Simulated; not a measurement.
# H3LiEu, PBE: a self-consistent calculation at fixed positions

Program: an electronic-structure code (development build), plane waves with its own PAW datasets. The cell is a slab in vacuum. It was generated, and needn't be a real material.

## Input

Lengths are in Å, energies in eV and positions fractional. Keys for the starting density, mixing and convergence are left out.

```yaml
crystal:
  lattice:
    - [5.379563, 0.0, 0.0]
    - [-0.087222, -3.82267, 0.0]
    - [0.0, 0.0, 12.741759]
  atoms:
    - { symbol: H, position: [0.10467, 0.969606, 0.150203] }
    - { symbol: H, position: [0.623387, 0.935567, 0.15133] }
    - { symbol: H, position: [0.877636, 0.51468, 0.056755] }
    - { symbol: Li, position: [0.884427, 0.008401, 0.059608] }
    - { symbol: Eu, position: [0.387162, 0.498916, 0.052749] }
kpoints:
  mp_grid: { grid: [4, 5, 1], shift: [0.5, 0.0, 0.0] }
magnetization:
  spin_polarized: false
scf:
  occupations: { method: fermi_dirac }
  lower_state_search: "off"
hamiltonian:
  pseudopotentials: { kind: paw }
  xc: pbe
basis:
  ecutwfc: 420
```

## Result

- Free energy: -9011.4415 eV per cell, -1802.2883 eV per atom (its zero depends on the PAW datasets)
- Energy extrapolated to zero smearing: -9010.9854 eV per cell
- Valence electrons: 23
- k-points at the start of the run: 10
- Spin: not polarised

Electrons near each atom are the smooth valence density's integral over a sphere (radii in Å: H 0.66, Li 1.40, Eu 1.40). The spheres may overlap, only waves up to 11 Å⁻¹ are summed, and the values aren't ionic charges.

| Atom | Electrons |
|---|---|
| H 1 | 0.60 |
| H 2 | 0.60 |
| H 3 | 0.61 |
| Li 4 | 2.97 |
| Eu 5 | 14.63 |

Long-wave Fourier components of the smooth valence density, as its integral over the cell times exp(-iG·r), in electrons:

| h k l | d, Å | Re | Im |
|---|---|---|---|
| 0 0 1 | 12.742 | 20.1 | -8.48 |
| 0 0 2 | 6.371 | 13.3 | -13.3 |
| 1 0 0 | 5.378 | -7.62 | -6.39 |
| 1 0 1 | 4.955 | -8.99 | -3.62 |
| 1 0 -1 | 4.955 | -5.13 | -8.23 |
| 0 0 3 | 4.247 | 6.43 | -13.9 |
| 1 0 2 | 4.110 | -8.95 | -0.61 |
| 1 0 -2 | 4.110 | -2.14 | -8.74 |
| 0 1 0 | 3.823 | -8.47 | 0.43 |
| 0 1 1 | 3.661 | -8.08 | 1.95 |
| 0 1 -1 | 3.661 | -8.87 | -1.53 |
| 1 0 3 | 3.333 | -7.69 | 1.94 |
| 1 0 -3 | 3.333 | 0.61 | -7.91 |
| 0 1 2 | 3.278 | -7.53 | 3.77 |

This state isn't known to be the ground state.
